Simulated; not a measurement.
# Cu2Zr4, r2SCAN: a self-consistent calculation at fixed positions

Program: an electronic-structure code (development build), plane waves with its own PAW datasets. The cell is strained, with displaced atoms. It was generated, and needn't be a real material.

## Input

Lengths are in Å, energies in eV and positions fractional. Keys for the starting density, mixing and convergence are left out.

```yaml
crystal:
  lattice:
    - [-0.021474, 6.559461, 0.239169]
    - [3.169244, -0.010737, -0.030126]
    - [1.631561, 1.426862, -5.488743]
  atoms:
    - { symbol: Cu, position: [0.975349, 0.013318, 0.999588] }
    - { symbol: Cu, position: [0.496349, 0.0307, 0.975083] }
    - { symbol: Zr, position: [0.158467, 0.291469, 0.346831] }
    - { symbol: Zr, position: [0.693399, 0.297614, 0.307266] }
    - { symbol: Zr, position: [0.344917, 0.646815, 0.634237] }
    - { symbol: Zr, position: [0.838387, 0.66056, 0.643807] }
kpoints:
  mp_grid: { grid: [3, 6, 3], shift: [0.0, 0.0, 0.5] }
magnetization:
  spin_polarized: false
scf:
  occupations: { method: fermi_dirac, width: 0.0112 }
  lower_state_search: "off"
hamiltonian:
  pseudopotentials: { kind: paw }
  xc: r2scan
basis:
  ecutwfc: 500
```

## Result

- Free energy: -30041.3696 eV per cell, -5006.8949 eV per atom (its zero depends on the PAW datasets)
- Energy extrapolated to zero smearing: -30041.3689 eV per cell
- Valence electrons: 86
- k-points at the start of the run: 28
- Spin: not polarised

Electrons near each atom are the smooth valence density's integral over a sphere (radii in Å: Cu 1.40, Zr 1.40). The spheres may overlap, only waves up to 11 Å⁻¹ are summed, and the values aren't ionic charges.

| Atom | Electrons |
|---|---|
| Cu 1 | 18.54 |
| Cu 2 | 18.45 |
| Zr 3 | 10.27 |
| Zr 4 | 10.19 |
| Zr 5 | 10.18 |
| Zr 6 | 10.22 |

Long-wave Fourier components of the smooth valence density, as the integral over the cell of the density times exp(-iG·r), in electrons:

| h k l | d, Å | Re | Im |
|---|---|---|---|
| 1 0 0 | 6.406 | 1.42 | 3.56 |
| 0 0 1 | 5.521 | 13.6 | 0.62 |
| 1 0 1 | 4.722 | 0.02 | 0.06 |
| 1 0 -1 | 3.794 | -2.18 | 6.80 |
| 2 0 0 | 3.203 | 16.8 | 6.95 |
| 2 0 1 | 3.077 | 18.0 | 7.54 |
| 0 1 1 | 3.061 | 17.6 | -5.05 |
| 0 1 0 | 3.031 | 19.0 | -5.73 |
| 1 -1 0 | 2.817 | -0.09 | 1.32 |
| 1 1 1 | 2.817 | -0.52 | 0.90 |
| 1 0 2 | 2.764 | 1.62 | -3.44 |
| 0 0 2 | 2.761 | 19.8 | 2.47 |
| 1 -1 -1 | 2.710 | -1.44 | -0.56 |
| 1 1 0 | 2.668 | 0.39 | 2.25 |

This state isn't known to be the ground state.
